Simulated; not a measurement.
# LuO6RuBa2, r2SCAN: a self-consistent calculation at fixed positions

Program: an electronic-structure code (development build), plane waves with its own PAW datasets. The cell matches entry 1529602 of the Crystallography Open Database, at 1.034 times its volume per atom.

## Input

Lengths are in Å, energies in eV and positions fractional. Keys for the starting density, mixing and convergence are left out.

```yaml
crystal:
  lattice:
    - [0.0, 4.182892, 4.182892]
    - [4.182892, 0.0, 4.182892]
    - [4.182892, 4.182892, 0.0]
  atoms:
    - { symbol: Lu, position: [0.0, 0.0, 0.0] }
    - { symbol: O, position: [0.7369, 0.2631, 0.2631] }
    - { symbol: O, position: [0.2631, 0.7369, 0.2631] }
    - { symbol: O, position: [0.2631, 0.7369, 0.7369] }
    - { symbol: O, position: [0.7369, 0.2631, 0.7369] }
    - { symbol: O, position: [0.2631, 0.2631, 0.7369] }
    - { symbol: O, position: [0.7369, 0.7369, 0.2631] }
    - { symbol: Ru, position: [0.5, 0.5, 0.5] }
    - { symbol: Ba, position: [0.25, 0.25, 0.25] }
    - { symbol: Ba, position: [0.75, 0.75, 0.75] }
kpoints:
  mp_grid: { grid: [4, 4, 4], shift: [0.0, 0.0, 0.0] }
magnetization:
  spin_polarized: false
scf:
  occupations: { method: fermi_dirac }
  lower_state_search: "off"
hamiltonian:
  pseudopotentials: { kind: paw }
  xc: r2scan
basis:
  ecutwfc: 500
```

## Result

- Free energy: -35985.9699 eV per cell, -3598.5970 eV per atom (its zero depends on the PAW datasets)
- Energy extrapolated to zero smearing: -35985.8422 eV per cell
- Valence electrons: 97
- k-points at the start of the run: 8
- Spin: not polarised

Electrons near each atom are the smooth valence density's integral over a sphere (radii in Å: Lu 1.40, O 0.95, Ru 1.40, Ba 1.40). The spheres may overlap, only waves up to 11 Å⁻¹ are summed, and the values aren't ionic charges.

| Atom | Electrons |
|---|---|
| Lu 1 | 23.18 |
| O 2 | 5.70 |
| O 3 | 5.70 |
| O 4 | 5.70 |
| O 5 | 5.70 |
| O 6 | 5.70 |
| O 7 | 5.70 |
| Ru 8 | 15.66 |
| Ba 9 | 7.34 |
| Ba 10 | 7.34 |

Long-wave Fourier components of the smooth valence density, as its integral over the cell times exp(-iG·r), in electrons:

| h k l | d, Å | Re | Im |
|---|---|---|---|
| 0 0 1 | 4.830 | 5.68 | 0.00 |
| 0 1 0 | 4.830 | 5.68 | 0.00 |
| 1 0 0 | 4.830 | 5.68 | 0.00 |
| 1 1 1 | 4.830 | 5.68 | 0.00 |
| 0 1 1 | 4.183 | 31.6 | 0.00 |
| 1 0 1 | 4.183 | 31.6 | 0.00 |
| 1 1 0 | 4.183 | 31.6 | 0.00 |
| 0 1 -1 | 2.958 | 24.2 | 0.00 |
| 1 0 -1 | 2.958 | 24.2 | 0.00 |
| 1 1 2 | 2.958 | 24.2 | 0.00 |
| 1 2 1 | 2.958 | 24.2 | 0.00 |
| 1 -1 0 | 2.958 | 24.2 | 0.00 |
| 2 1 1 | 2.958 | 24.2 | 0.00 |
| 0 1 2 | 2.522 | 8.15 | 0.00 |

This state isn't known to be the ground state.
